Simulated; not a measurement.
# Ir2In2Ba, PBE: a self-consistent calculation at fixed positions

Program: an electronic-structure code (development build), plane waves with its own PAW datasets. The cell is a known structure type with other elements put in, then strained and with its atoms displaced. It was generated, and needn't be a real material.

## Input

Lengths are in Å, energies in eV and positions fractional. Keys for the starting density, mixing and convergence are left out.

```yaml
crystal:
  lattice:
    - [0.006131, 4.442708, -0.011572]
    - [4.452783, 0.006131, -0.004012]
    - [2.235273, 2.241192, -6.611256]
  atoms:
    - { symbol: Ir, position: [0.754183, 0.259651, 0.503339] }
    - { symbol: Ir, position: [0.27631, 0.768984, 0.483446] }
    - { symbol: In, position: [0.405144, 0.363857, 0.240476] }
    - { symbol: In, position: [0.609018, 0.657079, 0.752076] }
    - { symbol: Ba, position: [0.011692, 0.98978, 0.989509] }
kpoints:
  mp_grid: { grid: [4, 4, 3], shift: [0.0, 0.5, 0.0] }
magnetization:
  spin_polarized: false
scf:
  occupations: { method: fermi_dirac }
  lower_state_search: "off"
hamiltonian:
  pseudopotentials: { kind: paw }
  xc: pbe
basis:
  ecutwfc: 420
```

## Result

- Free energy: -41015.7196 eV per cell, -8203.1439 eV per atom (its zero depends on the PAW datasets)
- Energy extrapolated to zero smearing: -41015.6543 eV per cell
- Valence electrons: 70
- k-points at the start of the run: 24
- Spin: not polarised

Electrons near each atom are the smooth valence density's integral over a sphere (radii in Å: Ir 1.40, In 1.40, Ba 1.40). The spheres may overlap, only waves up to 11 Å⁻¹ are summed, and the values aren't ionic charges.

| Atom | Electrons |
|---|---|
| Ir 1 | 15.67 |
| Ir 2 | 15.68 |
| In 3 | 11.59 |
| In 4 | 11.59 |
| Ba 5 | 7.37 |

Long-wave Fourier components of the smooth valence density, as its integral over the cell times exp(-iG·r), in electrons:

| h k l | d, Å | Re | Im |
|---|---|---|---|
| 0 0 1 | 6.603 | -21.8 | -0.73 |
| 0 1 1 | 4.222 | -9.39 | 1.35 |
| 1 0 1 | 4.217 | -6.37 | 0.20 |
| 0 1 0 | 4.217 | -5.33 | 1.06 |
| 1 0 0 | 4.204 | -11.7 | 0.46 |
| 0 0 2 | 3.302 | 8.97 | 1.54 |
| 1 1 1 | 3.149 | -1.14 | 1.83 |
| 1 -1 0 | 3.141 | -1.95 | -0.06 |
| 1 0 2 | 3.135 | 16.6 | 0.22 |
| 0 1 2 | 3.133 | 10.1 | 0.57 |
| 0 1 -1 | 3.128 | 13.7 | -0.81 |
| 1 0 -1 | 3.119 | 15.0 | -1.47 |
| 1 1 2 | 2.848 | 22.7 | -1.62 |
| 1 -1 1 | 2.839 | 18.3 | 0.29 |

This state isn't known to be the ground state.
